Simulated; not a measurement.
# O14Ca6Mn4, r2SCAN: a self-consistent calculation at fixed positions

Program: an electronic-structure code (development build), plane waves with its own PAW datasets. The cell is strained, with displaced atoms. It was generated, and needn't be a real material.

## Input

Lengths are in Å, energies in eV and positions fractional. Keys for the starting density, mixing and convergence are left out.

```yaml
crystal:
  lattice:
    - [-0.023567, 7.234514, 0.073465]
    - [3.635622, -0.011784, 0.0288]
    - [1.747771, -1.911365, -9.658021]
  atoms:
    - { symbol: O, position: [0.988315, 0.998398, 0.995014] }
    - { symbol: O, position: [0.500119, 0.990876, 0.989521] }
    - { symbol: Ca, position: [0.839353, 0.320844, 0.376365] }
    - { symbol: Ca, position: [0.339086, 0.296553, 0.389934] }
    - { symbol: Ca, position: [0.670906, 0.70647, 0.622397] }
    - { symbol: Ca, position: [0.182892, 0.67685, 0.62688] }
    - { symbol: O, position: [0.190913, 0.10812, 0.81398] }
    - { symbol: O, position: [0.723201, 0.09897, 0.829042] }
    - { symbol: O, position: [0.97584, 0.621434, 0.832379] }
    - { symbol: O, position: [0.429413, 0.581491, 0.82676] }
    - { symbol: O, position: [0.321734, 0.918102, 0.191196] }
    - { symbol: O, position: [0.812343, 0.930149, 0.159964] }
    - { symbol: O, position: [0.540709, 0.408844, 0.169884] }
    - { symbol: O, position: [0.061184, 0.379218, 0.175025] }
    - { symbol: Mn, position: [0.948643, 0.142118, 0.794094] }
    - { symbol: Mn, position: [0.430483, 0.083266, 0.797695] }
    - { symbol: Mn, position: [0.573725, 0.873832, 0.191974] }
    - { symbol: Mn, position: [0.066195, 0.931399, 0.205885] }
    - { symbol: O, position: [0.912815, 0.208964, 0.602501] }
    - { symbol: O, position: [0.422478, 0.176712, 0.599472] }
    - { symbol: O, position: [0.601737, 0.796503, 0.39597] }
    - { symbol: O, position: [0.117694, 0.801151, 0.398635] }
    - { symbol: Ca, position: [0.255563, 0.504633, 0.981021] }
    - { symbol: Ca, position: [0.72524, 0.500188, 0.006788] }
kpoints:
  mp_grid: { grid: [3, 5, 2], shift: [0.0, 0.0, 0.0] }
magnetization:
  spin_polarized: false
scf:
  occupations: { method: fermi_dirac }
  lower_state_search: "off"
hamiltonian:
  pseudopotentials: { kind: paw }
  xc: r2scan
basis:
  ecutwfc: 500
```

## Result

- Free energy: -34521.7219 eV per cell, -1438.4051 eV per atom (its zero depends on the PAW datasets)
- Energy extrapolated to zero smearing: -34521.3654 eV per cell
- Valence electrons: 204
- k-points at the start of the run: 16
- Spin: not polarised

Electrons near each atom are the smooth valence density's integral over a sphere (radii in Å: O 0.95, Ca 1.40, Mn 1.40). The spheres may overlap, only waves up to 11 Å⁻¹ are summed, and the values aren't ionic charges.

| Atom | Electrons |
|---|---|
| O 1 | 5.69 |
| O 2 | 5.80 |
| Ca 3 | 8.55 |
| Ca 4 | 8.73 |
| Ca 5 | 8.57 |
| Ca 6 | 8.63 |
| O 7 | 5.90 |
| O 8 | 5.76 |
| O 9 | 5.78 |
| O 10 | 5.86 |
| O 11 | 5.75 |
| O 12 | 5.82 |
| O 13 | 5.82 |
| O 14 | 5.85 |
| Mn 15 | 16.97 |
| Mn 16 | 16.38 |
| Mn 17 | 16.40 |
| Mn 18 | 16.76 |
| O 19 | 5.74 |
| O 20 | 5.76 |
| O 21 | 5.70 |
| O 22 | 5.75 |
| Ca 23 | 8.71 |
| Ca 24 | 8.66 |

Long-wave Fourier components of the smooth valence density, as its integral over the cell times exp(-iG·r), in electrons:

| h k l | d, Å | Re | Im |
|---|---|---|---|
| 0 0 1 | 9.652 | 23.2 | 2.21 |
| 1 0 0 | 7.084 | -0.94 | -2.84 |
| 1 0 -1 | 6.361 | -4.48 | 0.21 |
| 1 0 1 | 5.226 | 2.97 | 3.21 |
| 0 0 2 | 4.826 | -32.4 | 0.97 |
| 1 0 -2 | 4.429 | -10.2 | 1.59 |
| 1 0 2 | 3.657 | 1.17 | 6.17 |
| 0 1 0 | 3.583 | 30.2 | -2.56 |
| 2 0 -1 | 3.568 | 37.4 | -1.80 |
| 0 1 1 | 3.562 | 28.3 | -1.56 |
| 2 0 0 | 3.542 | 22.2 | -0.59 |
| 1 -1 -1 | 3.244 | 4.80 | 9.89 |
| 1 1 0 | 3.234 | 0.51 | -7.19 |
| 0 0 3 | 3.217 | -27.3 | -0.24 |

This state isn't known to be the ground state.
